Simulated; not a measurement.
# MgMn, PBE: a self-consistent calculation at fixed positions

Program: an electronic-structure code (development build), plane waves with its own PAW datasets. The system is an isolated atom, molecule or cluster in a periodic box.

## Input

Lengths are in Å, energies in eV and positions fractional. Keys for the starting density, mixing and convergence are left out.

```yaml
crystal:
  lattice:
    - [9.671818, 0.0, 0.0]
    - [0.0, 8.283537, 0.0]
    - [0.0, 0.0, 6.323326]
  atoms:
    - { symbol: Mg, position: [0.996971, 0.683516, 0.250922] }
    - { symbol: Mn, position: [0.676321, 0.42792, 0.259779] }
kpoints:
  mp_grid: { grid: [1, 1, 1], shift: [0.0, 0.0, 0.0] }
magnetization:
  spin_polarized: false
scf:
  occupations: { method: fermi_dirac }
  lower_state_search: "off"
hamiltonian:
  pseudopotentials: { kind: paw }
  xc: pbe
basis:
  ecutwfc: 420
```

## Result

- Free energy: -5813.6872 eV per cell, -2906.8436 eV per atom (its zero depends on the PAW datasets)
- Energy extrapolated to zero smearing: -5813.2842 eV per cell
- Valence electrons: 25
- k-points at the start of the run: 1
- Spin: not polarised

Electrons near each atom are the smooth valence density's integral over a sphere (radii in Å: Mg 1.40, Mn 1.40). The spheres may overlap, only waves up to 11 Å⁻¹ are summed, and the values aren't ionic charges.

| Atom | Electrons |
|---|---|
| Mg 1 | 8.65 |
| Mn 2 | 13.69 |

Long-wave Fourier components of the smooth valence density, as its integral over the cell times exp(-iG·r), in electrons:

| h k l | d, Å | Re | Im |
|---|---|---|---|
| 1 0 0 | 9.672 | 3.01 | 13.1 |
| 0 1 0 | 8.284 | -16.5 | 2.28 |
| 0 0 1 | 6.323 | -0.88 | -22.3 |
| 1 1 0 | 6.291 | 6.96 | -0.33 |
| 1 -1 0 | 6.291 | -3.32 | -21.7 |
| 1 0 1 | 5.293 | 12.1 | -3.46 |
| 1 0 -1 | 5.293 | -11.5 | 2.03 |
| 0 1 1 | 5.026 | 2.84 | 15.2 |
| 0 1 -1 | 5.026 | -1.38 | -14.6 |
| 2 0 0 | 4.836 | 0.62 | -9.81 |
| 1 1 1 | 4.460 | -0.78 | -5.87 |
| 1 1 -1 | 4.460 | -0.37 | 6.71 |
| 1 -1 1 | 4.460 | -19.8 | 3.85 |
| 1 -1 -1 | 4.460 | 19.8 | -2.25 |

This state isn't known to be the ground state.
